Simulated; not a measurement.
# O2SeS2, PBE: a self-consistent calculation at fixed positions

Program: an electronic-structure code (development build), plane waves with its own PAW datasets. The cell is a known structure type with other elements put in, then strained and with its atoms displaced. It was generated, and needn't be a real material.

## Input

Lengths are in Å, energies in eV and positions fractional. Keys for the starting density, mixing and convergence are left out.

```yaml
crystal:
  lattice:
    - [3.58554, 0.018854, -0.021318]
    - [-1.776442, 3.137008, -0.006149]
    - [-0.037628, -0.034256, 6.251952]
  atoms:
    - { symbol: O, position: [0.395387, 0.667759, 0.597566] }
    - { symbol: O, position: [0.656972, 0.286606, 0.413298] }
    - { symbol: Se, position: [0.018281, 0.921037, 0.017232] }
    - { symbol: S, position: [0.354314, 0.727163, 0.290791] }
    - { symbol: S, position: [0.583817, 0.313368, 0.756829] }
kpoints:
  mp_grid: { grid: [6, 6, 3], shift: [0.5, 0.5, 0.0] }
magnetization:
  spin_polarized: false
scf:
  occupations: { method: gaussian, width: 0.0244 }
  lower_state_search: "off"
hamiltonian:
  pseudopotentials: { kind: paw }
  xc: pbe
basis:
  ecutwfc: 420
```

## Result

- Free energy: -8400.0145 eV per cell, -1680.0029 eV per atom (its zero depends on the PAW datasets)
- Energy extrapolated to zero smearing: -8400.0142 eV per cell
- Valence electrons: 40
- k-points at the start of the run: 54
- Spin: not polarised

Electrons near each atom are the smooth valence density's integral over a sphere (radii in Å: O 0.95, Se 1.40, S 1.32). The spheres may overlap, only waves up to 11 Å⁻¹ are summed, and the values aren't ionic charges.

| Atom | Electrons |
|---|---|
| O 1 | 5.50 |
| O 2 | 5.48 |
| Se 3 | 14.96 |
| S 4 | 5.30 |
| S 5 | 5.12 |

Long-wave Fourier components of the smooth valence density, as its integral over the cell times exp(-iG·r), in electrons:

| h k l | d, Å | Re | Im |
|---|---|---|---|
| 0 0 1 | 6.251 | 3.90 | -1.08 |
| 0 1 0 | 3.146 | 5.10 | 4.94 |
| 1 0 0 | 3.129 | 1.28 | -0.98 |
| 0 0 2 | 3.126 | 9.44 | -1.15 |
| 1 -1 0 | 3.101 | 3.18 | -5.79 |
| 0 1 -1 | 2.822 | 11.2 | 7.00 |
| 1 0 -1 | 2.816 | 14.7 | 0.75 |
| 0 1 1 | 2.798 | 12.0 | 2.64 |
| 1 -1 -1 | 2.784 | 12.6 | -8.42 |
| 1 0 1 | 2.781 | 15.4 | -3.96 |
| 1 -1 1 | 2.773 | 10.6 | -5.81 |
| 0 1 -2 | 2.229 | 0.96 | 4.43 |
| 1 0 -2 | 2.229 | 12.6 | 1.30 |
| 1 -1 -2 | 2.207 | 2.46 | -0.89 |

This state isn't known to be the ground state.
